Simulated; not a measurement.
# Yb2Mn4Sb4, r2SCAN: a self-consistent calculation at fixed positions

Program: an electronic-structure code (development build), plane waves with its own PAW datasets. The cell matches entry 1525187 of the Crystallography Open Database, at 1.034 times its volume per atom.

## Input

Lengths are in Å, energies in eV and positions fractional. Keys for the starting density, mixing and convergence are left out.

```yaml
crystal:
  lattice:
    - [4.5727177, 0.0, 0.0]
    - [-2.28635885, 3.96009285, 0.0]
    - [0.0, 0.0, 15.04486819]
  atoms:
    - { symbol: Yb, position: [0.0, 0.0, 0.0], spin: 1.0 }
    - { symbol: Yb, position: [0.0, 0.0, 0.5], spin: 1.0 }
    - { symbol: Mn, position: [0.3333, 0.6667, 0.31], spin: 4.5 }
    - { symbol: Mn, position: [0.3333, 0.6667, 0.81], spin: 4.5 }
    - { symbol: Mn, position: [0.6667, 0.3333, 0.19], spin: 4.5 }
    - { symbol: Mn, position: [0.6667, 0.3333, 0.69], spin: 4.5 }
    - { symbol: Sb, position: [0.3333, 0.6667, 0.13], spin: 0.0 }
    - { symbol: Sb, position: [0.3333, 0.6667, 0.63], spin: 0.0 }
    - { symbol: Sb, position: [0.6667, 0.3333, 0.37], spin: 0.0 }
    - { symbol: Sb, position: [0.6667, 0.3333, 0.87], spin: 0.0 }
kpoints:
  mp_grid: { grid: [5, 5, 2], shift: [0.0, 0.0, 0.5] }
magnetization:
  spin_polarized: true
scf:
  occupations: { method: cold, width: 0.076 }
hamiltonian:
  pseudopotentials: { kind: paw }
  xc: r2scan
basis:
  ecutwfc: 500
```

## Result

- Free energy: -69230.2136 eV per cell, -6923.0214 eV per atom (its zero depends on the PAW datasets)
- Energy extrapolated to zero smearing: -69230.2136 eV per cell
- Valence electrons: 168
- k-points at the start of the run: 25 (the crystal's symmetry wasn't imposed)
- Spin: collinear
- Total spin moment of the cell: about 0.0 μB

Electrons near each atom are the smooth valence density's integral over a sphere (radii in Å: Yb 1.40, Mn 1.40, Sb 1.40). The spheres may overlap, only waves up to 11 Å⁻¹ are summed, and the values aren't ionic charges. The spin moments are the program's own, from other spheres that don't overlap.

| Atom | Electrons | Spin moment, μB |
|---|---|---|
| Yb 1 | 21.96 | 0.00 |
| Yb 2 | 21.96 | 0.00 |
| Mn 3 | 13.96 | 4.23 |
| Mn 4 | 13.96 | 4.23 |
| Mn 5 | 13.96 | -4.23 |
| Mn 6 | 13.96 | -4.23 |
| Sb 7 | 13.32 | 0.00 |
| Sb 8 | 13.32 | 0.00 |
| Sb 9 | 13.32 | 0.00 |
| Sb 10 | 13.32 | 0.00 |

Long-wave Fourier components of the smooth valence density, as its integral over the cell times exp(-iG·r), in electrons:

| h k l | d, Å | Re | Im |
|---|---|---|---|
| 0 0 2 | 7.522 | 0.27 | 0.00 |
| 0 1 0 | 3.960 | -7.80 | 0.00 |
| 1 0 0 | 3.960 | -7.80 | 0.00 |
| 1 -1 0 | 3.960 | -7.85 | 0.00 |
| 0 0 4 | 3.761 | -2.05 | 0.00 |
| 0 1 2 | 3.504 | 61.5 | 0.00 |
| 0 1 -2 | 3.504 | 45.0 | 0.00 |
| 1 0 2 | 3.504 | 45.0 | 0.00 |
| 1 0 -2 | 3.504 | 61.5 | 0.00 |
| 1 -1 2 | 3.504 | 61.5 | 0.00 |
| 1 -1 -2 | 3.504 | 45.0 | 0.00 |
| 0 1 4 | 2.727 | 76.1 | 0.00 |
| 0 1 -4 | 2.727 | 16.1 | 0.00 |
| 1 0 4 | 2.727 | 16.1 | 0.00 |

This state isn't known to be the ground state.
